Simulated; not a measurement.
# F6KRb2Bi, PBE: a self-consistent calculation at fixed positions

Program: an electronic-structure code (development build), plane waves with its own PAW datasets. The cell is strained, with displaced atoms. It was generated, and needn't be a real material.

## Input

Lengths are in Å, energies in eV and positions fractional. Keys for the starting density, mixing and convergence are left out.

```yaml
crystal:
  lattice:
    - [0.022612, 4.479223, 4.662338]
    - [4.564096, -0.052107, 4.737057]
    - [4.499955, 4.4898, 0.012034]
  atoms:
    - { symbol: F, position: [0.780558, 0.237339, 0.22244] }
    - { symbol: F, position: [0.238478, 0.7358, 0.24332] }
    - { symbol: F, position: [0.233323, 0.724379, 0.784143] }
    - { symbol: F, position: [0.742814, 0.255601, 0.788296] }
    - { symbol: F, position: [0.240841, 0.238421, 0.788968] }
    - { symbol: F, position: [0.759895, 0.776225, 0.254169] }
    - { symbol: K, position: [0.506775, 0.511216, 0.485739] }
    - { symbol: Rb, position: [0.248973, 0.265168, 0.22918] }
    - { symbol: Rb, position: [0.745297, 0.76532, 0.742132] }
    - { symbol: Bi, position: [0.018665, 0.995203, 0.000805] }
kpoints:
  mp_grid: { grid: [4, 4, 4], shift: [0.5, 0.0, 0.5] }
magnetization:
  spin_polarized: false
scf:
  occupations: { method: fermi_dirac }
  lower_state_search: "off"
hamiltonian:
  pseudopotentials: { kind: paw }
  xc: pbe
basis:
  ecutwfc: 420
```

## Result

- Free energy: -25327.9616 eV per cell, -2532.7962 eV per atom (its zero depends on the PAW datasets)
- Energy extrapolated to zero smearing: -25327.9616 eV per cell
- Valence electrons: 84
- k-points at the start of the run: 32
- Spin: not polarised

Electrons near each atom are the smooth valence density's integral over a sphere (radii in Å: F 0.96, K 1.40, Rb 1.40, Bi 1.40). The spheres may overlap, only waves up to 11 Å⁻¹ are summed, and the values aren't ionic charges.

| Atom | Electrons |
|---|---|
| F 1 | 6.73 |
| F 2 | 6.74 |
| F 3 | 6.71 |
| F 4 | 6.71 |
| F 5 | 6.71 |
| F 6 | 6.70 |
| K 7 | 8.03 |
| Rb 8 | 7.44 |
| Rb 9 | 7.44 |
| Bi 10 | 12.89 |

Long-wave Fourier components of the smooth valence density, as its integral over the cell times exp(-iG·r), in electrons:

| h k l | d, Å | Re | Im |
|---|---|---|---|
| 0 1 0 | 5.353 | 4.58 | 0.69 |
| 1 1 1 | 5.272 | 7.74 | -1.00 |
| 0 0 1 | 5.254 | 10.8 | -1.01 |
| 1 0 0 | 5.240 | 7.03 | -1.12 |
| 1 1 0 | 4.693 | 18.1 | 1.97 |
| 0 1 1 | 4.520 | 17.9 | -4.03 |
| 1 0 1 | 4.510 | 18.1 | -4.38 |
| 1 2 1 | 3.286 | 11.9 | -1.08 |
| 0 1 -1 | 3.274 | 11.5 | -3.20 |
| 2 1 1 | 3.230 | 11.8 | -0.08 |
| 1 0 -1 | 3.225 | 12.0 | -1.84 |
| 1 -1 0 | 3.207 | 11.4 | 1.92 |
| 1 1 2 | 3.178 | 11.6 | -2.27 |
| 1 2 0 | 2.838 | -4.28 | 0.10 |

This state isn't known to be the ground state.
